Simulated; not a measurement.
# Cu4Sb4S8, a composed functional: a self-consistent calculation at fixed positions

Program: an electronic-structure code (development build), plane waves with its own PAW datasets. The cell is strained, with displaced atoms. It was generated, and needn't be a real material.

## Input

Lengths are in Å, energies in eV and positions fractional. Keys for the starting density, mixing and convergence are left out.

```yaml
crystal:
  lattice:
    - [5.828695, 0.184701, 0.016894]
    - [0.116499, 3.675734, 0.046893]
    - [0.040692, 0.17907, 14.078519]
  atoms:
    - { symbol: Cu, position: [0.753675, 0.741265, 0.180117] }
    - { symbol: Cu, position: [0.741339, 0.269156, 0.669244] }
    - { symbol: Cu, position: [0.243149, 0.757077, 0.328543] }
    - { symbol: Cu, position: [0.255816, 0.253426, 0.832429] }
    - { symbol: Sb, position: [0.245795, 0.21825, 0.049719] }
    - { symbol: Sb, position: [0.262315, 0.805311, 0.567093] }
    - { symbol: Sb, position: [0.752134, 0.229793, 0.435186] }
    - { symbol: Sb, position: [0.742519, 0.711521, 0.927981] }
    - { symbol: S, position: [0.61932, 0.292541, 0.092301] }
    - { symbol: S, position: [0.889648, 0.734563, 0.591181] }
    - { symbol: S, position: [0.104871, 0.242893, 0.408073] }
    - { symbol: S, position: [0.38514, 0.736463, 0.895301] }
    - { symbol: S, position: [0.141747, 0.81401, 0.197592] }
    - { symbol: S, position: [0.385276, 0.207736, 0.663996] }
    - { symbol: S, position: [0.622911, 0.751032, 0.327829] }
    - { symbol: S, position: [0.885494, 0.226548, 0.821388] }
kpoints:
  mp_grid: { grid: [3, 5, 2], shift: [0.0, 0.5, 0.5] }
magnetization:
  spin_polarized: false
scf:
  occupations: { method: cold, width: 0.0341 }
  lower_state_search: "off"
hamiltonian:
  pseudopotentials: { kind: paw }
  xc: { exchange: { slater: 0.69, rpw86: 0.31 }, correlation: lyp }
basis:
  ecutwfc: 420
```

## Result

- Free energy: -58659.6436 eV per cell, -3666.2277 eV per atom (its zero depends on the PAW datasets)
- Energy extrapolated to zero smearing: -58659.6436 eV per cell
- Valence electrons: 184
- k-points at the start of the run: 15
- Spin: not polarised

Electrons near each atom are the smooth valence density's integral over a sphere (radii in Å: Cu 1.40, Sb 1.40, S 1.32). The spheres may overlap, only waves up to 11 Å⁻¹ are summed, and the values aren't ionic charges.

| Atom | Electrons |
|---|---|
| Cu 1 | 18.79 |
| Cu 2 | 19.00 |
| Cu 3 | 19.32 |
| Cu 4 | 19.05 |
| Sb 5 | 13.08 |
| Sb 6 | 13.45 |
| Sb 7 | 13.44 |
| Sb 8 | 13.38 |
| S 9 | 5.49 |
| S 10 | 5.61 |
| S 11 | 5.75 |
| S 12 | 5.81 |
| S 13 | 5.61 |
| S 14 | 5.71 |
| S 15 | 5.55 |
| S 16 | 5.52 |

Long-wave Fourier components of the smooth valence density, as the integral over the cell of the density times exp(-iG·r), in electrons:

| h k l | d, Å | Re | Im |
|---|---|---|---|
| 0 0 1 | 14.075 | -2.05 | 1.17 |
| 0 0 2 | 7.037 | -8.17 | 4.55 |
| 1 0 0 | 5.820 | -1.50 | -0.09 |
| 1 0 1 | 5.387 | -4.50 | -5.04 |
| 1 0 -1 | 5.370 | -6.11 | 1.37 |
| 0 0 3 | 4.692 | 1.89 | 8.60 |
| 1 0 2 | 4.495 | 23.2 | -0.90 |
| 1 0 -2 | 4.475 | -24.6 | -4.31 |
| 0 1 0 | 3.669 | 3.31 | -0.55 |
| 1 0 3 | 3.661 | -5.56 | -4.06 |
| 1 0 -3 | 3.644 | -7.70 | -1.98 |
| 0 1 1 | 3.573 | 38.9 | -3.92 |
| 0 1 -1 | 3.529 | -49.0 | 1.14 |
| 0 0 4 | 3.519 | -36.4 | 0.50 |

This state isn't known to be the ground state.
